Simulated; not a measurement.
# LaBRe2Ru2, r2SCAN: a self-consistent calculation at fixed positions

Program: an electronic-structure code (development build), plane waves with its own PAW datasets. The cell is a known structure type with other elements put in, at an estimated volume. It was generated, and needn't be a real material.

## Input

Lengths are in Å, energies in eV and positions fractional. Keys for the starting density, mixing and convergence are left out.

```yaml
crystal:
  lattice:
    - [4.235916, 0.0, 0.0]
    - [0.0, 4.235916, 0.0]
    - [0.0, 0.0, 5.695473]
  atoms:
    - { symbol: La, position: [0.0, 0.0, 0.5] }
    - { symbol: B, position: [0.0, 0.0, 0.0] }
    - { symbol: Re, position: [0.5, 0.5, 0.2537] }
    - { symbol: Re, position: [0.5, 0.5, 0.7463] }
    - { symbol: Ru, position: [0.0, 0.5, 0.0] }
    - { symbol: Ru, position: [0.5, 0.0, 0.0] }
kpoints:
  mp_grid: { grid: [4, 4, 3], shift: [0.0, 0.0, 0.0] }
magnetization:
  spin_polarized: false
scf:
  occupations: { method: fermi_dirac, width: 0.0398 }
  lower_state_search: "off"
hamiltonian:
  pseudopotentials: { kind: paw }
  xc: r2scan
basis:
  ecutwfc: 500
```

## Result

- Free energy: -39961.5646 eV per cell, -6660.2608 eV per atom (its zero depends on the PAW datasets)
- Energy extrapolated to zero smearing: -39961.5425 eV per cell
- Valence electrons: 76
- k-points at the start of the run: 12
- Spin: not polarised

Electrons near each atom are the smooth valence density's integral over a sphere (radii in Å: La 1.40, B 1.15, Re 1.40, Ru 1.40). The spheres may overlap, only waves up to 11 Å⁻¹ are summed, and the values aren't ionic charges.

| Atom | Electrons |
|---|---|
| La 1 | 8.24 |
| B 2 | 3.08 |
| Re 3 | 13.74 |
| Re 4 | 13.74 |
| Ru 5 | 15.62 |
| Ru 6 | 15.62 |

Long-wave Fourier components of the smooth valence density, as its integral over the cell times exp(-iG·r), in electrons:

| h k l | d, Å | Re | Im |
|---|---|---|---|
| 0 0 1 | 5.696 | 21.2 | 0.00 |
| 0 1 0 | 4.236 | -13.5 | 0.00 |
| 1 0 0 | 4.236 | -13.5 | 0.00 |
| 0 1 1 | 3.399 | -2.72 | 0.00 |
| 0 1 -1 | 3.399 | -2.72 | 0.00 |
| 1 0 1 | 3.399 | -2.72 | 0.00 |
| 1 0 -1 | 3.399 | -2.72 | 0.00 |
| 1 1 0 | 2.995 | 2.38 | 0.00 |
| 1 -1 0 | 2.995 | 2.38 | 0.00 |
| 0 0 2 | 2.848 | 7.72 | 0.00 |
| 1 1 1 | 2.651 | -19.4 | 0.00 |
| 1 1 -1 | 2.651 | -19.4 | 0.00 |
| 1 -1 1 | 2.651 | -19.4 | 0.00 |
| 1 -1 -1 | 2.651 | -19.4 | 0.00 |

This state isn't known to be the ground state.
